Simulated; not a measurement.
# Ca2B6Be2, a composed functional: a self-consistent calculation at fixed positions

Program: an electronic-structure code (development build), plane waves with its own PAW datasets. The cell is a known structure type with other elements put in, at an estimated volume, with no exact symmetry. It was generated, and needn't be a real material.

## Input

Lengths are in Å, energies in eV and positions fractional. Keys for the starting density, mixing and convergence are left out.

```yaml
crystal:
  lattice:
    - [5.11954528, -0.16462682, 0.04554663]
    - [-2.70234395, 4.40870741, -0.05715517]
    - [0.04565402, -0.03979505, 5.04723256]
  atoms:
    - { symbol: Ca, position: [0.313182, 0.66167, 0.258403] }
    - { symbol: Ca, position: [0.663307, 0.3675, 0.742954] }
    - { symbol: B, position: [0.761817, 0.529891, 0.231778] }
    - { symbol: B, position: [0.228489, 0.75651, 0.77791] }
    - { symbol: B, position: [0.449019, 0.244727, 0.239963] }
    - { symbol: B, position: [0.235861, 0.438769, 0.749191] }
    - { symbol: B, position: [0.788574, 0.247583, 0.278074] }
    - { symbol: B, position: [0.538514, 0.76759, 0.743883] }
    - { symbol: Be, position: [0.015087, 0.037871, 0.020744] }
    - { symbol: Be, position: [0.006885, 0.010157, 0.476855] }
kpoints:
  mp_grid: { grid: [4, 4, 4], shift: [0.5, 0.5, 0.5] }
magnetization:
  spin_polarized: false
scf:
  occupations: { method: fermi_dirac }
  lower_state_search: "off"
hamiltonian:
  pseudopotentials: { kind: paw }
  xc: { exchange: r2scan, correlation: pbesol }
basis:
  ecutwfc: 500
```

## Result

- Free energy: -4777.0345 eV per cell, -477.7035 eV per atom (its zero depends on the PAW datasets)
- Energy extrapolated to zero smearing: -4776.9852 eV per cell
- Valence electrons: 42
- k-points at the start of the run: 32
- Spin: not polarised

Electrons near each atom are the smooth valence density's integral over a sphere (radii in Å: Ca 1.40, B 1.15, Be 1.31). The spheres may overlap, only waves up to 11 Å⁻¹ are summed, and the values aren't ionic charges.

| Atom | Electrons |
|---|---|
| Ca 1 | 8.81 |
| Ca 2 | 8.81 |
| B 3 | 3.46 |
| B 4 | 3.16 |
| B 5 | 3.29 |
| B 6 | 3.24 |
| B 7 | 3.14 |
| B 8 | 3.31 |
| Be 9 | 1.73 |
| Be 10 | 1.71 |

Long-wave Fourier components of the smooth valence density, as its integral over the cell times exp(-iG·r), in electrons:

| h k l | d, Å | Re | Im |
|---|---|---|---|
| 0 0 1 | 5.046 | -0.45 | -0.34 |
| 1 -1 0 | 4.529 | -6.66 | -0.75 |
| 0 1 0 | 4.319 | -10.3 | 0.04 |
| 1 0 0 | 4.279 | -7.40 | -0.84 |
| 1 -1 1 | 3.410 | 5.52 | 1.24 |
| 1 -1 -1 | 3.333 | -4.89 | -2.05 |
| 0 1 -1 | 3.306 | -3.97 | 1.05 |
| 1 0 1 | 3.275 | -5.15 | -1.60 |
| 0 1 1 | 3.257 | 4.27 | -0.57 |
| 1 0 -1 | 3.252 | 5.59 | 0.82 |
| 1 -2 0 | 2.581 | 10.6 | 3.20 |
| 2 -1 0 | 2.555 | 10.4 | 2.03 |
| 0 0 2 | 2.523 | -15.5 | 0.38 |
| 1 1 0 | 2.442 | 10.2 | -0.63 |

This state isn't known to be the ground state.
